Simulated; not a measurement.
# SmPd2Ga2, PBE +U: a self-consistent calculation at fixed positions

Program: an electronic-structure code (development build), plane waves with its own PAW datasets. The cell matches entry 4312427 of the Crystallography Open Database, at 1.038 times its volume per atom.

## Input

Lengths are in Å, energies in eV and positions fractional. Keys for the starting density, mixing and convergence are left out.

```yaml
crystal:
  lattice:
    - [-2.13486672, 2.13486672, 5.27211335]
    - [2.13486672, -2.13486672, 5.27211335]
    - [2.13486672, 2.13486672, -5.27211335]
  atoms:
    - { symbol: Sm, position: [0.0, 0.0, 0.0] }
    - { symbol: Pd, position: [0.75, 0.25, 0.5] }
    - { symbol: Pd, position: [0.25, 0.75, 0.5] }
    - { symbol: Ga, position: [0.3814, 0.3814, 0.0] }
    - { symbol: Ga, position: [0.6186, 0.6186, 0.0] }
kpoints:
  mp_grid: { grid: [5, 5, 6], shift: [0.5, 0.5, 0.5] }
magnetization:
  spin_polarized: true
scf:
  occupations: { method: fermi_dirac }
hamiltonian:
  pseudopotentials: { kind: paw }
  xc: pbe
  hubbard:
    projectors: all-electron-ortho-atomic
    sites: [{ species: Sm, l: f, u_eff: 3.29 }]
basis:
  ecutwfc: 420
```

## Result

- Free energy: -29759.4341 eV per cell, -5951.8868 eV per atom (its zero depends on the PAW datasets)
- Energy extrapolated to zero smearing: -29759.3672 eV per cell
- Valence electrons: 78
- k-points at the start of the run: 45
- Spin: collinear
- Total spin moment of the cell: about 6.1 μB

Electrons near each atom are the smooth valence density's integral over a sphere (radii in Å: Sm 1.40, Pd 1.40, Ga 1.40). The spheres may overlap, only waves up to 11 Å⁻¹ are summed, and the values aren't ionic charges. The spin moments are the program's own, from other spheres that don't overlap.

| Atom | Electrons | Spin moment, μB |
|---|---|---|
| Sm 1 | 13.73 | 5.76 |
| Pd 2 | 17.39 | 0.02 |
| Pd 3 | 17.39 | 0.02 |
| Ga 4 | 12.28 | 0.01 |
| Ga 5 | 12.28 | 0.01 |

Eigenvalues of the Hubbard occupation matrices (spin up; spin down):

- Sm 1 4f: 0.00 0.83 0.98 0.98 0.98 0.99 0.99; 0.00 0.00 0.00 0.00 0.00 0.00 0.00

Long-wave Fourier components of the smooth valence density, as its integral over the cell times exp(-iG·r), in electrons:

| h k l | d, Å | Re | Im |
|---|---|---|---|
| 1 1 -1 | 5.272 | -16.5 | 0.00 |
| 0 1 0 | 3.958 | -4.30 | 0.00 |
| 0 1 -1 | 3.958 | -4.30 | 0.00 |
| 1 0 0 | 3.958 | -4.30 | 0.00 |
| 1 0 -1 | 3.958 | -4.30 | 0.00 |
| 0 0 1 | 3.019 | 3.62 | 0.00 |
| 1 -1 0 | 3.019 | 3.63 | 0.00 |
| 1 2 -2 | 2.714 | 18.5 | 0.00 |
| 1 2 -1 | 2.714 | 18.5 | 0.00 |
| 2 1 -2 | 2.714 | 18.5 | 0.00 |
| 2 1 -1 | 2.714 | 18.5 | 0.00 |
| 2 2 -2 | 2.636 | 11.8 | 0.00 |
| 0 2 -1 | 2.620 | 29.6 | 0.00 |
| 1 1 0 | 2.620 | 29.6 | 0.00 |

This state isn't known to be the ground state. An open f shell has many self-consistent states, and a run often ends in a higher one.
